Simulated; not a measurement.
# Zn4Al2Cd, PBE: a self-consistent calculation at fixed positions

Program: an electronic-structure code (development build), plane waves with its own PAW datasets. The cell is a known structure type with other elements put in, then strained and with its atoms displaced. It was generated, and needn't be a real material.

## Input

Lengths are in Å, energies in eV and positions fractional. Keys for the starting density, mixing and convergence are left out.

```yaml
crystal:
  lattice:
    - [-0.012112, 5.248331, -0.009018]
    - [5.179604, -0.012112, 0.019702]
    - [2.565439, 2.626489, -4.780577]
  atoms:
    - { symbol: Zn, position: [0.400965, 0.367957, 0.74282] }
    - { symbol: Zn, position: [0.602966, 0.109191, 0.275296] }
    - { symbol: Zn, position: [0.87098, 0.83874, 0.728309] }
    - { symbol: Zn, position: [0.140522, 0.606074, 0.250246] }
    - { symbol: Al, position: [0.776333, 0.254214, 0.477399] }
    - { symbol: Al, position: [0.499116, 0.504314, 0.978902] }
    - { symbol: Cd, position: [0.008728, 0.996941, 0.99888] }
kpoints:
  mp_grid: { grid: [4, 4, 4], shift: [0.5, 0.0, 0.0] }
magnetization:
  spin_polarized: false
scf:
  occupations: { method: gaussian, width: 0.1022 }
  lower_state_search: "off"
hamiltonian:
  pseudopotentials: { kind: paw }
  xc: pbe
basis:
  ecutwfc: 420
```

## Result

- Free energy: -22596.2927 eV per cell, -3228.0418 eV per atom (its zero depends on the PAW datasets)
- Energy extrapolated to zero smearing: -22596.2871 eV per cell
- Valence electrons: 74
- k-points at the start of the run: 32
- Spin: not polarised

Electrons near each atom are the smooth valence density's integral over a sphere (radii in Å: Zn 1.40, Al 1.40, Cd 1.40). The spheres may overlap, only waves up to 11 Å⁻¹ are summed, and the values aren't ionic charges.

| Atom | Electrons |
|---|---|
| Zn 1 | 11.71 |
| Zn 2 | 11.52 |
| Zn 3 | 11.54 |
| Zn 4 | 11.70 |
| Al 5 | 2.78 |
| Al 6 | 2.95 |
| Cd 7 | 19.20 |

Long-wave Fourier components of the smooth valence density, as its integral over the cell times exp(-iG·r), in electrons:

| h k l | d, Å | Re | Im |
|---|---|---|---|
| 0 0 1 | 4.786 | 13.4 | 0.12 |
| 1 0 1 | 4.609 | 12.5 | -4.04 |
| 1 0 0 | 4.595 | 12.4 | 0.33 |
| 0 1 0 | 4.570 | 13.4 | -0.23 |
| 0 1 1 | 4.541 | 12.1 | 0.69 |
| 1 -1 0 | 3.695 | 15.0 | -3.10 |
| 1 1 1 | 3.678 | 15.8 | -2.21 |
| 1 -1 1 | 2.936 | 18.8 | 32.0 |
| 1 1 0 | 2.921 | 10.8 | 31.9 |
| 1 -1 -1 | 2.914 | 8.98 | -33.2 |
| 1 1 2 | 2.912 | 17.4 | -32.0 |
| 1 0 2 | 2.731 | 14.0 | -2.50 |
| 0 1 -1 | 2.726 | 11.9 | 1.71 |
| 1 0 -1 | 2.722 | 15.1 | -2.54 |

This state isn't known to be the ground state.
